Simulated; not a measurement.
# CrF6Mg, PBE +U: a self-consistent calculation at fixed positions

Program: an electronic-structure code (development build), plane waves with its own PAW datasets. The cell is strained, with displaced atoms. It was generated, and needn't be a real material.

## Input

Lengths are in Å, energies in eV and positions fractional. Keys for the starting density, mixing and convergence are left out.

```yaml
crystal:
  lattice:
    - [4.885825, -0.004677, 0.013356]
    - [-2.446963, 4.239421, -0.018832]
    - [0.014194, -2.836796, 4.273731]
  atoms:
    - { symbol: Cr, position: [0.025963, 0.011738, 0.013965] }
    - { symbol: F, position: [0.253551, 0.899951, 0.760454] }
    - { symbol: F, position: [0.866777, 0.10489, 0.762543] }
    - { symbol: F, position: [0.655723, 0.519837, 0.759521] }
    - { symbol: F, position: [0.760311, 0.100099, 0.252281] }
    - { symbol: F, position: [0.157606, 0.910027, 0.257618] }
    - { symbol: F, position: [0.346885, 0.498675, 0.246624] }
    - { symbol: Mg, position: [0.511701, 0.009468, 0.508517] }
kpoints:
  mp_grid: { grid: [5, 5, 4], shift: [0.0, 0.5, 0.0] }
magnetization:
  spin_polarized: true
scf:
  occupations: { method: fermi_dirac }
hamiltonian:
  pseudopotentials: { kind: paw }
  xc: pbe
  hubbard:
    projectors: all-electron-ortho-atomic
    sites: [{ species: Cr, l: d, u: 1.99, j: 0.97 }]
basis:
  ecutwfc: 420
```

## Result

- Free energy: -10156.6400 eV per cell, -1269.5800 eV per atom (its zero depends on the PAW datasets)
- Energy extrapolated to zero smearing: -10156.6310 eV per cell
- Valence electrons: 66
- k-points at the start of the run: 51
- Spin: collinear
- Total spin moment of the cell: about 2.0 μB

Electrons near each atom are the smooth valence density's integral over a sphere (radii in Å: Cr 1.40, F 0.96, Mg 1.40). The spheres may overlap, only waves up to 11 Å⁻¹ are summed, and the values aren't ionic charges. The spin moments are the program's own, from other spheres that don't overlap.

| Atom | Electrons | Spin moment, μB |
|---|---|---|
| Cr 1 | 15.55 | 1.50 |
| F 2 | 6.79 | 0.03 |
| F 3 | 6.77 | 0.01 |
| F 4 | 6.77 | 0.01 |
| F 5 | 6.78 | 0.01 |
| F 6 | 6.79 | 0.02 |
| F 7 | 6.80 | 0.03 |
| Mg 8 | 10.99 | 0.00 |

Eigenvalues of the Hubbard occupation matrices (spin up; spin down):

- Cr 1 3d: 0.31 0.32 0.32 0.96 0.96; 0.15 0.15 0.23 0.30 0.31

Long-wave Fourier components of the smooth valence density, as its integral over the cell times exp(-iG·r), in electrons:

| h k l | d, Å | Re | Im |
|---|---|---|---|
| 0 0 1 | 4.266 | 3.82 | -0.53 |
| 0 1 -1 | 4.029 | 3.58 | 0.40 |
| 1 0 0 | 4.018 | 3.37 | -1.60 |
| 1 -1 0 | 4.013 | 3.78 | -0.13 |
| 1 -1 1 | 3.545 | 24.6 | -1.64 |
| 1 0 -1 | 3.525 | 24.5 | -0.89 |
| 0 1 0 | 3.523 | 24.8 | -0.97 |
| 0 1 -2 | 2.560 | 8.68 | -0.32 |
| 1 0 1 | 2.554 | 8.25 | -2.40 |
| 1 -1 -1 | 2.544 | 8.84 | 0.07 |
| 1 -2 1 | 2.447 | 1.66 | -1.38 |
| 1 1 -1 | 2.443 | 1.66 | -1.47 |
| 2 -1 0 | 2.443 | 1.65 | -0.94 |
| 1 -1 2 | 2.198 | 0.72 | -1.78 |

This state isn't known to be the ground state.
